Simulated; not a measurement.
# Pd3F9, r2SCAN: a self-consistent calculation at fixed positions

Program: an electronic-structure code (development build), plane waves with its own PAW datasets. The cell matches entry 1010418 of the Crystallography Open Database, at 1.010 times its volume per atom.

## Input

Lengths are in Å, energies in eV and positions fractional. Keys for the starting density, mixing and convergence are left out.

```yaml
crystal:
  lattice:
    - [5.066205, 0.0, 0.0]
    - [-2.533102, 4.387464, 0.0]
    - [0.0, 0.0, 7.102719]
  atoms:
    - { symbol: Pd, position: [0.0, 0.0, 0.0] }
    - { symbol: Pd, position: [0.3333, 0.6667, 0.667] }
    - { symbol: Pd, position: [0.6667, 0.3333, 0.333] }
    - { symbol: F, position: [0.667, 0.667, 0.5] }
    - { symbol: F, position: [0.333, 0.0, 0.5] }
    - { symbol: F, position: [0.0, 0.333, 0.5] }
    - { symbol: F, position: [0.167, 0.833, 0.167] }
    - { symbol: F, position: [0.167, 0.334, 0.167] }
    - { symbol: F, position: [0.666, 0.833, 0.167] }
    - { symbol: F, position: [0.833, 0.167, 0.833] }
    - { symbol: F, position: [0.334, 0.167, 0.833] }
    - { symbol: F, position: [0.833, 0.666, 0.833] }
kpoints:
  mp_grid: { grid: [4, 4, 3], shift: [0.0, 0.0, 0.0] }
magnetization:
  spin_polarized: false
scf:
  occupations: { method: methfessel_paxton, width: 0.0415 }
  lower_state_search: "off"
hamiltonian:
  pseudopotentials: { kind: paw }
  xc: r2scan
basis:
  ecutwfc: 500
```

## Result

- Free energy: -28231.8781 eV per cell, -2352.6565 eV per atom (its zero depends on the PAW datasets)
- Energy extrapolated to zero smearing: -28231.8778 eV per cell
- Valence electrons: 117
- k-points at the start of the run: 17
- Spin: not polarised

Electrons near each atom are the smooth valence density's integral over a sphere (radii in Å: Pd 1.40, F 0.96). The spheres may overlap, only waves up to 11 Å⁻¹ are summed, and the values aren't ionic charges.

| Atom | Electrons |
|---|---|
| Pd 1 | 18.41 |
| Pd 2 | 16.76 |
| Pd 3 | 16.76 |
| F 4 | 6.63 |
| F 5 | 6.63 |
| F 6 | 6.63 |
| F 7 | 6.69 |
| F 8 | 6.69 |
| F 9 | 6.69 |
| F 10 | 6.69 |
| F 11 | 6.69 |
| F 12 | 6.69 |

Long-wave Fourier components of the smooth valence density, as the integral over the cell of the density times exp(-iG·r), in electrons:

| h k l | d, Å | Re | Im |
|---|---|---|---|
| 0 0 1 | 7.103 | -0.04 | 0.00 |
| 1 0 0 | 4.388 | 6.14 | 0.00 |
| 0 1 0 | 4.388 | 6.14 | 0.00 |
| 1 -1 0 | 4.388 | 6.13 | 0.00 |
| 1 0 1 | 3.733 | 33.0 | 0.00 |
| 1 0 -1 | 3.733 | 11.8 | 0.00 |
| 0 1 1 | 3.733 | 11.8 | 0.00 |
| 0 1 -1 | 3.733 | 33.0 | 0.00 |
| 1 -1 1 | 3.733 | 11.8 | 0.00 |
| 1 -1 -1 | 3.733 | 33.0 | 0.00 |
| 0 0 2 | 3.551 | -0.32 | 0.00 |
| 0 1 2 | 2.760 | 37.2 | 0.00 |
| 0 1 -2 | 2.760 | -10.6 | 0.00 |
| 1 0 2 | 2.760 | -10.6 | 0.00 |

This state isn't known to be the ground state.
